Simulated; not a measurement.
# S2SnNi3, r2SCAN: a self-consistent calculation at fixed positions

Program: an electronic-structure code (development build), plane waves with its own PAW datasets. The cell is a crystal's, with a point defect. It was generated, and needn't be a real material.

## Input

Lengths are in Å, energies in eV and positions fractional. Keys for the starting density, mixing and convergence are left out.

```yaml
crystal:
  lattice:
    - [5.357586, -0.11675, 0.099486]
    - [2.521748, 4.536726, 0.166769]
    - [2.672002, 1.564414, 4.519455]
  atoms:
    - { symbol: S, position: [0.2115, 0.219132, 0.222747] }
    - { symbol: S, position: [0.800478, 0.770587, 0.775345] }
    - { symbol: Sn, position: [0.028879, 0.989983, 0.998752] }
    - { symbol: Ni, position: [0.981199, 0.509816, 0.500874] }
    - { symbol: Ni, position: [0.516817, 0.97123, 0.499432] }
    - { symbol: Ni, position: [0.485264, 0.518477, 0.994855] }
kpoints:
  mp_grid: { grid: [4, 4, 4], shift: [0.5, 0.0, 0.5] }
magnetization:
  spin_polarized: false
scf:
  occupations: { method: methfessel_paxton, width: 0.0151 }
  lower_state_search: "off"
hamiltonian:
  pseudopotentials: { kind: paw }
  xc: r2scan
basis:
  ecutwfc: 500
```

## Result

- Free energy: -25387.1085 eV per cell, -4231.1847 eV per atom (its zero depends on the PAW datasets)
- Energy extrapolated to zero smearing: -25387.1085 eV per cell
- Valence electrons: 80
- k-points at the start of the run: 32
- Spin: not polarised

Electrons near each atom are the smooth valence density's integral over a sphere (radii in Å: S 1.32, Sn 1.40, Ni 1.38). The spheres may overlap, only waves up to 11 Å⁻¹ are summed, and the values aren't ionic charges.

| Atom | Electrons |
|---|---|
| S 1 | 5.55 |
| S 2 | 5.61 |
| Sn 3 | 12.23 |
| Ni 4 | 17.95 |
| Ni 5 | 17.77 |
| Ni 6 | 18.07 |

Long-wave Fourier components of the smooth valence density, as its integral over the cell times exp(-iG·r), in electrons:

| h k l | d, Å | Re | Im |
|---|---|---|---|
| 1 0 0 | 4.459 | -3.06 | 0.06 |
| 0 0 1 | 4.425 | -3.87 | 0.63 |
| 1 1 1 | 4.337 | 52.3 | 1.01 |
| 0 1 0 | 4.274 | -4.12 | 6.26 |
| 1 0 1 | 3.863 | -11.8 | -6.63 |
| 0 1 1 | 3.860 | -11.9 | -2.09 |
| 1 1 0 | 3.648 | -11.5 | -3.37 |
| 1 1 2 | 2.739 | -2.27 | -1.83 |
| 1 -1 0 | 2.722 | -1.10 | 1.98 |
| 1 0 -1 | 2.715 | -1.50 | -5.37 |
| 2 1 1 | 2.675 | -3.18 | -1.03 |
| 0 1 -1 | 2.630 | -1.32 | -0.56 |
| 1 2 1 | 2.592 | -2.94 | 4.57 |
| 0 1 2 | 2.346 | -7.08 | 4.11 |

This state isn't known to be the ground state.
